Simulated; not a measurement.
# Pt12P4, r2SCAN: a self-consistent calculation at fixed positions

Program: an electronic-structure code (development build), plane waves with its own PAW datasets. The cell is a known structure type with other elements put in, then strained and with its atoms displaced. It was generated, and needn't be a real material.

## Input

Lengths are in Å, energies in eV and positions fractional. Keys for the starting density, mixing and convergence are left out.

```yaml
crystal:
  lattice:
    - [6.07793, -0.072394, -0.109156]
    - [-0.090266, 7.762895, -0.031346]
    - [-0.09444, -0.02175, 5.066807]
  atoms:
    - { symbol: Pt, position: [0.022779, 0.253901, 0.892913] }
    - { symbol: Pt, position: [0.470628, 0.732756, 0.334719] }
    - { symbol: Pt, position: [0.493949, 0.24147, 0.580437] }
    - { symbol: Pt, position: [0.949049, 0.786088, 0.126056] }
    - { symbol: P, position: [0.918781, 0.258625, 0.496879] }
    - { symbol: P, position: [0.630438, 0.756851, 0.982106] }
    - { symbol: P, position: [0.379175, 0.25837, 0.031587] }
    - { symbol: P, position: [0.153727, 0.741101, 0.554308] }
    - { symbol: Pt, position: [0.176077, 0.08319, 0.338782] }
    - { symbol: Pt, position: [0.314487, 0.917873, 0.797538] }
    - { symbol: Pt, position: [0.685621, 0.459657, 0.129547] }
    - { symbol: Pt, position: [0.856765, 0.536771, 0.669127] }
    - { symbol: Pt, position: [0.784534, 0.934209, 0.646425] }
    - { symbol: Pt, position: [0.658328, 0.051362, 0.178189] }
    - { symbol: Pt, position: [0.347082, 0.54395, 0.847367] }
    - { symbol: Pt, position: [0.194706, 0.431779, 0.339127] }
kpoints:
  mp_grid: { grid: [3, 3, 4], shift: [0.5, 0.0, 0.5] }
magnetization:
  spin_polarized: false
scf:
  occupations: { method: fermi_dirac }
  lower_state_search: "off"
hamiltonian:
  pseudopotentials: { kind: paw }
  xc: r2scan
total_charge: 2
basis:
  ecutwfc: 500
```

## Result

- Free energy: -153518.5432 eV per cell, -9594.9089 eV per atom (its zero depends on the PAW datasets)
- Energy extrapolated to zero smearing: -153518.4235 eV per cell
- Valence electrons: 234
- k-points at the start of the run: 18
- Spin: not polarised

Electrons near each atom are the smooth valence density's integral over a sphere (radii in Å: Pt 1.40, P 1.39). The spheres may overlap, only waves up to 11 Å⁻¹ are summed, and the values aren't ionic charges.

| Atom | Electrons |
|---|---|
| Pt 1 | 17.33 |
| Pt 2 | 17.34 |
| Pt 3 | 17.04 |
| Pt 4 | 17.19 |
| P 5 | 5.68 |
| P 6 | 6.29 |
| P 7 | 5.41 |
| P 8 | 5.65 |
| Pt 9 | 17.20 |
| Pt 10 | 17.22 |
| Pt 11 | 17.08 |
| Pt 12 | 17.02 |
| Pt 13 | 16.93 |
| Pt 14 | 17.03 |
| Pt 15 | 17.16 |
| Pt 16 | 17.23 |

Long-wave Fourier components of the smooth valence density, as its integral over the cell times exp(-iG·r), in electrons:

| h k l | d, Å | Re | Im |
|---|---|---|---|
| 0 1 0 | 7.761 | -1.62 | -1.91 |
| 1 0 0 | 6.074 | -4.98 | -2.71 |
| 0 0 1 | 5.064 | -0.80 | -4.31 |
| 1 -1 0 | 4.839 | 7.86 | 7.89 |
| 1 1 0 | 4.729 | -8.64 | -1.41 |
| 0 1 -1 | 4.259 | -6.96 | 9.14 |
| 0 1 1 | 4.224 | -5.17 | 2.26 |
| 1 0 -1 | 3.962 | 4.08 | 3.07 |
| 0 2 0 | 3.881 | 14.6 | 7.95 |
| 1 0 1 | 3.821 | 7.97 | 11.7 |
| 1 -1 -1 | 3.541 | -2.30 | 12.9 |
| 1 1 -1 | 3.517 | 8.65 | -7.65 |
| 1 -1 1 | 3.458 | 4.57 | -8.80 |
| 1 1 1 | 3.399 | 14.9 | -6.22 |

This state isn't known to be the ground state.
